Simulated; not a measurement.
# O6W2, r2SCAN: a self-consistent calculation at fixed positions

Program: an electronic-structure code (development build), plane waves with its own PAW datasets. The cell is strained, with displaced atoms. It was generated, and needn't be a real material.

## Input

Lengths are in Å, energies in eV and positions fractional. Keys for the starting density, mixing and convergence are left out.

```yaml
crystal:
  lattice:
    - [5.55040152, 0.00914832, 0.03316228]
    - [0.00914832, 5.51440579, -0.00166178]
    - [0.02234486, -0.00111972, 3.72080019]
  atoms:
    - { symbol: O, position: [0.26166662, 0.25384811, 0.46022011] }
    - { symbol: O, position: [0.75464235, 0.75669398, 0.53337605] }
    - { symbol: W, position: [0.24734326, 0.25138083, 0.92975934], spin: 1.0 }
    - { symbol: W, position: [0.74967272, 0.75389122, 0.08315112], spin: 1.0 }
    - { symbol: O, position: [0.99596684, 0.99818646, 0.00906001] }
    - { symbol: O, position: [0.50725315, 0.00875344, 0.00245153] }
    - { symbol: O, position: [0.48775316, 0.49961599, 0.00123064] }
    - { symbol: O, position: [3.412e-05, 0.50675323, 0.00479639] }
kpoints:
  mp_grid: { grid: [3, 3, 5], shift: [0.5, 0.0, 0.0] }
magnetization:
  spin_polarized: true
scf:
  occupations: { method: fermi_dirac }
hamiltonian:
  pseudopotentials: { kind: paw }
  xc: r2scan
basis:
  ecutwfc: 500
```

## Result

- Free energy: -24207.5827 eV per cell, -3025.9478 eV per atom (its zero depends on the PAW datasets)
- Energy extrapolated to zero smearing: -24207.5823 eV per cell
- Valence electrons: 64
- k-points at the start of the run: 23
- Spin: collinear, with every site's spin moment under 0.01 μB

Electrons near each atom are the smooth valence density's integral over a sphere (radii in Å: O 0.95, W 1.40). The spheres may overlap, only waves up to 11 Å⁻¹ are summed, and the values aren't ionic charges.

| Atom | Electrons |
|---|---|
| O 1 | 5.91 |
| O 2 | 5.97 |
| W 3 | 13.28 |
| W 4 | 13.46 |
| O 5 | 5.75 |
| O 6 | 5.74 |
| O 7 | 5.73 |
| O 8 | 5.74 |

Long-wave Fourier components of the smooth valence density, as the integral over the cell of the density times exp(-iG·r), in electrons:

| h k l | d, Å | Re | Im |
|---|---|---|---|
| 1 0 0 | 5.550 | -0.08 | -0.03 |
| 0 1 0 | 5.514 | 0.26 | -0.04 |
| 1 1 0 | 3.918 | -27.9 | 2.35 |
| 1 -1 0 | 3.905 | 27.8 | 0.46 |
| 0 0 1 | 3.721 | 25.5 | -1.38 |
| 1 0 1 | 3.108 | 5.06 | -0.47 |
| 0 1 -1 | 3.085 | -4.71 | -0.09 |
| 0 1 1 | 3.083 | 4.72 | -0.53 |
| 1 0 -1 | 3.074 | -4.40 | -0.19 |
| 2 0 0 | 2.775 | -4.40 | 1.13 |
| 0 2 0 | 2.757 | -4.34 | 0.31 |
| 1 1 1 | 2.709 | -2.78 | 1.05 |
| 1 -1 1 | 2.706 | 2.84 | -0.12 |
| 1 1 -1 | 2.687 | -3.03 | -0.06 |

This state isn't known to be the ground state.
